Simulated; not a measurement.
# RbSnAg2Se4, a composed functional: a self-consistent calculation at fixed positions

Program: an electronic-structure code (development build), plane waves with its own PAW datasets. The cell is a known structure type with other elements put in, at an estimated volume. It was generated, and needn't be a real material.

## Input

Lengths are in Å, energies in eV and positions fractional. Keys for the starting density, mixing and convergence are left out.

```yaml
crystal:
  lattice:
    - [-3.6323, 3.828326, 4.256162]
    - [3.6323, -3.828326, 4.256162]
    - [3.6323, 3.828326, -4.256162]
  atoms:
    - { symbol: Rb, position: [0.0, 0.0, 0.0] }
    - { symbol: Sn, position: [0.5, 0.5, 0.0] }
    - { symbol: Ag, position: [0.69269, 0.19269, 0.5] }
    - { symbol: Ag, position: [0.30731, 0.80731, 0.5] }
    - { symbol: Se, position: [0.52386, 0.53313, 0.40103] }
    - { symbol: Se, position: [0.1321, 0.12283, 0.59897] }
    - { symbol: Se, position: [0.47614, 0.87717, 0.00927] }
    - { symbol: Se, position: [0.8679, 0.46687, 0.99073] }
kpoints:
  mp_grid: { grid: [2, 2, 2], shift: [0, 0, 0] }
magnetization:
  spin_polarized: false
scf:
  occupations: { method: cold, width: 0.0158 }
hamiltonian:
  pseudopotentials: { kind: paw }
  xc: { exchange: pbe, correlation: pbe, exx: { coeff: 0.43 } }
basis:
  ecutwfc: 420
```

## Result

The hybrid ran on the mesh above. Its free energy and density were then corrected to a 3×3×4 mesh, by adding the change that a PBE run showed between the two meshes.

- Free energy: -46381.2942 eV per cell, -5797.6618 eV per atom (its zero depends on the PAW datasets)
- Valence electrons: 125
- k-points at the start of the run: 5
- Spin: not polarised

Electrons near each atom are the smooth valence density's integral over a sphere (radii in Å: Rb 1.40, Sn 1.40, Ag 1.40, Se 1.40). The spheres may overlap, only waves up to 11 Å⁻¹ are summed, and the values aren't ionic charges.

| Atom | Electrons |
|---|---|
| Rb 1 | 7.46 |
| Sn 2 | 12.23 |
| Ag 3 | 17.94 |
| Ag 4 | 17.94 |
| Se 5 | 14.99 |
| Se 6 | 14.99 |
| Se 7 | 14.99 |
| Se 8 | 14.99 |

Long-wave Fourier components of the smooth valence density, as its integral over the cell times exp(-iG·r), in electrons:

| h k l | d, Å | Re | Im |
|---|---|---|---|
| 0 1 -1 | 5.693 | -25.2 | 0.00 |
| 1 0 0 | 5.693 | -25.2 | 0.00 |
| 0 1 0 | 5.526 | -0.22 | 0.00 |
| 1 0 -1 | 5.526 | -0.22 | 0.00 |
| 0 0 1 | 5.270 | -9.65 | 0.00 |
| 1 -1 0 | 5.270 | -9.65 | 0.00 |
| 1 1 -1 | 4.256 | -35.8 | 0.00 |
| 1 -1 1 | 3.828 | 5.42 | 0.00 |
| 1 -1 -1 | 3.632 | 1.66 | 0.00 |
| 0 2 -1 | 3.311 | 31.2 | 34.8 |
| 1 1 0 | 3.311 | 31.2 | -34.8 |
| 1 1 -2 | 3.311 | 31.2 | -34.8 |
| 2 0 -1 | 3.311 | 31.2 | 34.8 |
| 1 0 1 | 3.147 | 9.79 | 24.1 |

This state isn't known to be the ground state.
